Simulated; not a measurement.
# TbO4BrBi2, PBE: a self-consistent calculation at fixed positions

Program: an electronic-structure code (development build), plane waves with its own PAW datasets. The cell is disordered. It was generated, and needn't be a real material.

## Input

Lengths are in Å, energies in eV and positions fractional. Keys for the starting density, mixing and convergence are left out.

```yaml
crystal:
  lattice:
    - [5.875088, 0.676134, 1.112935]
    - [0.300373, 5.802189, -0.930083]
    - [-0.077015, -0.492303, 4.723997]
  atoms:
    - { symbol: Tb, position: [0.517562, 0.424511, 0.444258] }
    - { symbol: O, position: [0.835958, 0.586288, 0.065674] }
    - { symbol: O, position: [0.436255, 0.93058, 0.555488] }
    - { symbol: O, position: [0.72245, 0.928286, 0.243627] }
    - { symbol: O, position: [0.974425, 0.471166, 0.500671] }
    - { symbol: Br, position: [0.387577, 0.822876, 0.071412] }
    - { symbol: Bi, position: [0.77678, 0.035693, 0.767145] }
    - { symbol: Bi, position: [0.173838, 0.257247, 0.966375] }
kpoints:
  mp_grid: { grid: [3, 3, 4], shift: [0.5, 0.5, 0.5] }
magnetization:
  spin_polarized: false
scf:
  occupations: { method: fermi_dirac }
  lower_state_search: "off"
hamiltonian:
  pseudopotentials: { kind: paw }
  xc: pbe
basis:
  ecutwfc: 420
```

## Result

- Free energy: -39775.6407 eV per cell, -4971.9551 eV per atom (its zero depends on the PAW datasets)
- Energy extrapolated to zero smearing: -39775.1302 eV per cell
- Valence electrons: 80
- k-points at the start of the run: 18
- Spin: not polarised

Electrons near each atom are the smooth valence density's integral over a sphere (radii in Å: Tb 1.40, O 0.95, Br 1.40, Bi 1.40). The spheres may overlap, only waves up to 11 Å⁻¹ are summed, and the values aren't ionic charges.

| Atom | Electrons |
|---|---|
| Tb 1 | 16.68 |
| O 2 | 5.31 |
| O 3 | 5.44 |
| O 4 | 5.40 |
| O 5 | 5.34 |
| Br 6 | 6.05 |
| Bi 7 | 12.62 |
| Bi 8 | 12.68 |

Long-wave Fourier components of the smooth valence density, as its integral over the cell times exp(-iG·r), in electrons:

| h k l | d, Å | Re | Im |
|---|---|---|---|
| 1 0 0 | 5.846 | -10.0 | 8.41 |
| 0 1 0 | 5.588 | -0.89 | -10.5 |
| 0 0 1 | 4.495 | -2.98 | 0.44 |
| 1 1 0 | 4.462 | -7.11 | 2.22 |
| 0 1 -1 | 4.128 | 4.54 | -11.4 |
| 1 0 1 | 3.965 | 15.2 | 0.64 |
| 1 -1 0 | 3.718 | 6.60 | 8.32 |
| 1 -1 1 | 3.454 | -5.04 | 4.61 |
| 1 1 -1 | 3.296 | -11.0 | -7.17 |
| 1 0 -1 | 3.263 | 15.1 | -10.8 |
| 0 1 1 | 3.095 | 13.9 | 10.3 |
| 1 1 1 | 3.051 | -15.4 | -5.59 |
| 2 0 0 | 2.923 | 1.16 | 3.25 |
| 2 1 0 | 2.806 | -30.0 | 1.77 |

This state isn't known to be the ground state.
